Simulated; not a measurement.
# Br3Cd2Ge, a composed functional: a self-consistent calculation at fixed positions

Program: an electronic-structure code (development build), plane waves with its own PAW datasets. The cell is a crystal's, with a point defect. It was generated, and needn't be a real material.

## Input

Lengths are in Å, energies in eV and positions fractional. Keys for the starting density, mixing and convergence are left out.

```yaml
crystal:
  lattice:
    - [1.958835, 3.368021, 0.018619]
    - [-1.937706, 3.355822, -0.003347]
    - [0.069237, 0.027793, 12.32889]
  atoms:
    - { symbol: Br, position: [0.33852, 0.34983, 0.99721] }
    - { symbol: Br, position: [0.663383, 0.671515, 0.500591] }
    - { symbol: Cd, position: [0.340705, 0.321658, 0.375174] }
    - { symbol: Cd, position: [0.65885, 0.673047, 0.876535] }
    - { symbol: Br, position: [0.997382, 0.005168, 0.250293] }
    - { symbol: Ge, position: [0.993111, 0.025848, 0.750564] }
kpoints:
  mp_grid: { grid: [5, 5, 2], shift: [0.5, 0.0, 0.5] }
magnetization:
  spin_polarized: false
scf:
  occupations: { method: fermi_dirac }
  lower_state_search: "off"
hamiltonian:
  pseudopotentials: { kind: paw }
  xc: { exchange: r2scan, correlation: pbe }
basis:
  ecutwfc: 500
```

## Result

- Free energy: -29217.8594 eV per cell, -4869.6432 eV per atom (its zero depends on the PAW datasets)
- Energy extrapolated to zero smearing: -29217.8133 eV per cell
- Valence electrons: 75
- k-points at the start of the run: 25
- Spin: not polarised

Electrons near each atom are the smooth valence density's integral over a sphere (radii in Å: Br 1.40, Cd 1.40, Ge 1.40). The spheres may overlap, only waves up to 11 Å⁻¹ are summed, and the values aren't ionic charges.

| Atom | Electrons |
|---|---|
| Br 1 | 6.19 |
| Br 2 | 6.17 |
| Cd 3 | 18.62 |
| Cd 4 | 18.80 |
| Br 5 | 6.16 |
| Ge 6 | 12.59 |

Long-wave Fourier components of the smooth valence density, as its integral over the cell times exp(-iG·r), in electrons:

| h k l | d, Å | Re | Im |
|---|---|---|---|
| 0 0 1 | 12.328 | 0.17 | 7.00 |
| 0 0 2 | 6.164 | -6.54 | 35.9 |
| 0 0 3 | 4.109 | 0.10 | -6.27 |
| 1 0 0 | 3.380 | -5.56 | 0.54 |
| 0 1 0 | 3.362 | -3.12 | -1.71 |
| 1 1 0 | 3.362 | -4.11 | -1.32 |
| 1 0 1 | 3.270 | -17.2 | 17.9 |
| 1 0 -1 | 3.250 | 17.0 | 4.57 |
| 0 1 -1 | 3.250 | 15.5 | 6.06 |
| 1 1 1 | 3.247 | 18.9 | -4.45 |
| 1 1 -1 | 3.240 | -17.4 | -18.3 |
| 0 1 1 | 3.237 | -16.9 | 18.6 |
| 0 0 4 | 3.082 | -8.59 | 0.49 |
| 1 0 2 | 2.979 | -15.4 | -14.7 |

This state isn't known to be the ground state.
